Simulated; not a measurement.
# Nb3Mn3Ge3, PBE: a self-consistent calculation at fixed positions

Program: an electronic-structure code (development build), plane waves with its own PAW datasets. The cell is a slab in vacuum. It was generated, and needn't be a real material.

## Input

Lengths are in Å, energies in eV and positions fractional. Keys for the starting density, mixing and convergence are left out.

```yaml
crystal:
  lattice:
    - [6.499476, 0.0, 0.0]
    - [-3.26134, 6.732653, 0.0]
    - [0.0, 0.0, 12.813906]
  atoms:
    - { symbol: Nb, position: [0.604426, 0.064484, 0.04371] }
    - { symbol: Nb, position: [0.523237, 0.647755, 0.190062] }
    - { symbol: Nb, position: [0.095809, 0.761116, 0.146188] }
    - { symbol: Mn, position: [0.372866, 0.215252, 0.174211] }
    - { symbol: Mn, position: [0.879367, 0.015038, 0.224704] }
    - { symbol: Mn, position: [0.070105, 0.388893, 0.107156] }
    - { symbol: Ge, position: [0.351508, 0.680607, 0.016188] }
    - { symbol: Ge, position: [0.729983, 0.444275, 0.086664] }
    - { symbol: Ge, position: [0.028953, 0.057522, 0.048918] }
kpoints:
  mp_grid: { grid: [3, 3, 1], shift: [0.5, 0.0, 0.0] }
magnetization:
  spin_polarized: false
scf:
  occupations: { method: cold, width: 0.0104 }
  lower_state_search: "off"
hamiltonian:
  pseudopotentials: { kind: paw }
  xc: pbe
basis:
  ecutwfc: 420
```

## Result

- Free energy: -38225.3873 eV per cell, -4247.2653 eV per atom (its zero depends on the PAW datasets)
- Energy extrapolated to zero smearing: -38225.3873 eV per cell
- Valence electrons: 126
- k-points at the start of the run: 5
- Spin: not polarised

Electrons near each atom are the smooth valence density's integral over a sphere (radii in Å: Nb 1.40, Mn 1.40, Ge 1.40). The spheres may overlap, only waves up to 11 Å⁻¹ are summed, and the values aren't ionic charges.

| Atom | Electrons |
|---|---|
| Nb 1 | 11.09 |
| Nb 2 | 11.09 |
| Nb 3 | 11.14 |
| Mn 4 | 14.23 |
| Mn 5 | 14.18 |
| Mn 6 | 14.46 |
| Ge 7 | 13.08 |
| Ge 8 | 13.12 |
| Ge 9 | 12.99 |

Long-wave Fourier components of the smooth valence density, as its integral over the cell times exp(-iG·r), in electrons:

| h k l | d, Å | Re | Im |
|---|---|---|---|
| 0 0 1 | 12.814 | 82.9 | -74.0 |
| 0 1 0 | 6.733 | 4.94 | -5.18 |
| 0 0 2 | 6.407 | 9.36 | -74.2 |
| 0 1 1 | 5.960 | -6.73 | -7.61 |
| 0 1 -1 | 5.960 | 4.22 | -0.28 |
| 1 -1 0 | 5.857 | 5.94 | 13.1 |
| 1 0 0 | 5.849 | 5.73 | -4.10 |
| 1 -1 1 | 5.327 | -2.85 | -4.63 |
| 1 -1 -1 | 5.327 | -9.59 | 21.2 |
| 1 0 1 | 5.321 | 3.29 | -11.6 |
| 1 0 -1 | 5.321 | 3.01 | 0.07 |
| 0 1 2 | 4.641 | -15.0 | 6.64 |
| 0 1 -2 | 4.641 | 4.45 | -5.88 |
| 1 -1 2 | 4.323 | -24.2 | 3.89 |

This state isn't known to be the ground state.
